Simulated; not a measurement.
# V4O10, PBE: a self-consistent calculation at fixed positions

Program: an electronic-structure code (development build), plane waves with its own PAW datasets. The cell is strained, with displaced atoms. It was generated, and needn't be a real material.

## Input

Lengths are in Å, energies in eV and positions fractional. Keys for the starting density, mixing and convergence are left out.

```yaml
crystal:
  lattice:
    - [11.58449093, -0.08602469, -0.16807308]
    - [-0.02663238, 3.43585486, -0.03259875]
    - [-0.06377199, -0.03995268, 4.24947369]
  atoms:
    - { symbol: V, position: [0.0986361, 0.258227, 0.91875865], spin: 2.0 }
    - { symbol: V, position: [0.39021571, 0.25309046, 0.90676192], spin: 2.0 }
    - { symbol: V, position: [0.60202127, 0.75979957, 0.11266566], spin: 2.0 }
    - { symbol: V, position: [0.9016316, 0.7564565, 0.09779326], spin: 2.0 }
    - { symbol: O, position: [0.10442951, 0.26837542, 0.5327685] }
    - { symbol: O, position: [0.39105106, 0.24545506, 0.51255788] }
    - { symbol: O, position: [0.60507563, 0.76402937, 0.46905809] }
    - { symbol: O, position: [0.89767546, 0.73770938, 0.46336757] }
    - { symbol: O, position: [0.93023599, 0.23736196, 0.01111891] }
    - { symbol: O, position: [0.57227817, 0.27047595, 0.00356148] }
    - { symbol: O, position: [0.42692984, 0.75563569, 0.99144003] }
    - { symbol: O, position: [0.06907499, 0.77132, 0.99625863] }
    - { symbol: O, position: [0.25129391, 0.22709037, 0.00271889] }
    - { symbol: O, position: [0.75027079, 0.74767457, 0.00351709] }
kpoints:
  mp_grid: { grid: [2, 5, 4], shift: [0.0, 0.0, 0.0] }
magnetization:
  spin_polarized: true
scf:
  occupations: { method: fermi_dirac }
hamiltonian:
  pseudopotentials: { kind: paw }
  xc: pbe
basis:
  ecutwfc: 420
```

## Result

- Free energy: -17329.8180 eV per cell, -1237.8441 eV per atom (its zero depends on the PAW datasets)
- Energy extrapolated to zero smearing: -17329.8175 eV per cell
- Valence electrons: 112
- k-points at the start of the run: 22
- Spin: collinear, with every site's spin moment under 0.01 μB

Electrons near each atom are the smooth valence density's integral over a sphere (radii in Å: V 1.40, O 0.95). The spheres may overlap, only waves up to 11 Å⁻¹ are summed, and the values aren't ionic charges.

| Atom | Electrons |
|---|---|
| V 1 | 14.52 |
| V 2 | 14.57 |
| V 3 | 14.97 |
| V 4 | 14.97 |
| O 5 | 5.63 |
| O 6 | 5.60 |
| O 7 | 5.82 |
| O 8 | 5.75 |
| O 9 | 5.87 |
| O 10 | 5.81 |
| O 11 | 5.82 |
| O 12 | 5.87 |
| O 13 | 5.80 |
| O 14 | 5.73 |

Long-wave Fourier components of the smooth valence density, as its integral over the cell times exp(-iG·r), in electrons:

| h k l | d, Å | Re | Im |
|---|---|---|---|
| 1 0 0 | 11.580 | 0.89 | -0.66 |
| 2 0 0 | 5.790 | 20.7 | 0.49 |
| 0 0 1 | 4.247 | 43.1 | -2.81 |
| 1 0 -1 | 4.027 | -14.5 | -0.97 |
| 1 0 1 | 3.950 | 16.8 | -0.54 |
| 3 0 0 | 3.860 | 3.82 | 0.80 |
| 2 0 -1 | 3.474 | 6.69 | 1.44 |
| 0 1 0 | 3.435 | 1.13 | 0.05 |
| 2 0 1 | 3.377 | 5.38 | -0.68 |
| 1 -1 0 | 3.307 | 33.3 | 0.17 |
| 1 1 0 | 3.279 | -33.5 | -0.26 |
| 2 -1 0 | 2.975 | -0.58 | -0.65 |
| 2 1 0 | 2.934 | 0.11 | 1.45 |
| 3 0 -1 | 2.900 | -19.2 | -0.90 |

This state isn't known to be the ground state.
